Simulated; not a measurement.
# Ge6Sn6Lu, r2SCAN: a self-consistent calculation at fixed positions

Program: an electronic-structure code (development build), plane waves with its own PAW datasets. The cell is a known structure type with other elements put in, then strained and with its atoms displaced. It was generated, and needn't be a real material.

## Input

Lengths are in Å, energies in eV and positions fractional. Keys for the starting density, mixing and convergence are left out.

```yaml
crystal:
  lattice:
    - [2.985051, 4.935924, 0.028197]
    - [-2.975295, 4.930292, 0.005111]
    - [0.036035, 0.030017, 8.994345]
  atoms:
    - { symbol: Ge, position: [0.99674, 0.987889, 0.119968] }
    - { symbol: Ge, position: [0.990278, 0.049083, 0.850175] }
    - { symbol: Ge, position: [0.408918, 0.240309, 0.973907] }
    - { symbol: Ge, position: [0.640487, 0.650675, 0.011334] }
    - { symbol: Sn, position: [0.498632, 0.465072, 0.222784] }
    - { symbol: Sn, position: [0.47705, 0.995058, 0.239652] }
    - { symbol: Sn, position: [0.948974, 0.456647, 0.254669] }
    - { symbol: Sn, position: [0.958381, 0.489172, 0.768894] }
    - { symbol: Sn, position: [0.498977, 0.951949, 0.798868] }
    - { symbol: Sn, position: [0.544151, 0.473354, 0.768935] }
    - { symbol: Lu, position: [0.974375, 0.985207, 0.493158] }
    - { symbol: Ge, position: [0.326783, 0.381886, 0.490901] }
    - { symbol: Ge, position: [0.724231, 0.633771, 0.50876] }
kpoints:
  mp_grid: { grid: [4, 4, 2], shift: [0.0, 0.5, 0.0] }
magnetization:
  spin_polarized: false
scf:
  occupations: { method: fermi_dirac, width: 0.0269 }
  lower_state_search: "off"
hamiltonian:
  pseudopotentials: { kind: paw }
  xc: r2scan
basis:
  ecutwfc: 500
```

## Result

- Free energy: -76779.2373 eV per cell, -5906.0952 eV per atom (its zero depends on the PAW datasets)
- Energy extrapolated to zero smearing: -76779.2299 eV per cell
- Valence electrons: 193
- k-points at the start of the run: 16
- Spin: not polarised

Electrons near each atom are the smooth valence density's integral over a sphere (radii in Å: Ge 1.40, Sn 1.40, Lu 1.40). The spheres may overlap, only waves up to 11 Å⁻¹ are summed, and the values aren't ionic charges.

| Atom | Electrons |
|---|---|
| Ge 1 | 12.87 |
| Ge 2 | 13.12 |
| Ge 3 | 13.42 |
| Ge 4 | 13.40 |
| Sn 5 | 12.58 |
| Sn 6 | 12.42 |
| Sn 7 | 12.51 |
| Sn 8 | 12.67 |
| Sn 9 | 12.85 |
| Sn 10 | 12.72 |
| Lu 11 | 22.66 |
| Ge 12 | 12.86 |
| Ge 13 | 13.03 |

Long-wave Fourier components of the smooth valence density, as its integral over the cell times exp(-iG·r), in electrons:

| h k l | d, Å | Re | Im |
|---|---|---|---|
| 0 0 1 | 8.994 | 3.41 | 1.26 |
| 1 0 0 | 5.106 | -3.17 | 16.2 |
| 0 1 0 | 5.097 | -0.77 | -6.54 |
| 1 1 0 | 4.933 | 3.76 | -9.91 |
| 0 0 2 | 4.497 | 2.51 | 10.2 |
| 1 0 1 | 4.460 | -24.2 | -0.25 |
| 0 1 -1 | 4.441 | 4.72 | -5.20 |
| 0 1 1 | 4.428 | 4.36 | -6.35 |
| 1 0 -1 | 4.421 | -16.9 | -1.19 |
| 1 1 1 | 4.337 | -1.57 | -12.0 |
| 1 1 -1 | 4.313 | -10.0 | -10.2 |
| 1 0 2 | 3.392 | 13.3 | -1.35 |
| 0 1 -2 | 3.378 | 5.83 | 2.19 |
| 0 1 2 | 3.367 | 22.4 | 9.41 |

This state isn't known to be the ground state.
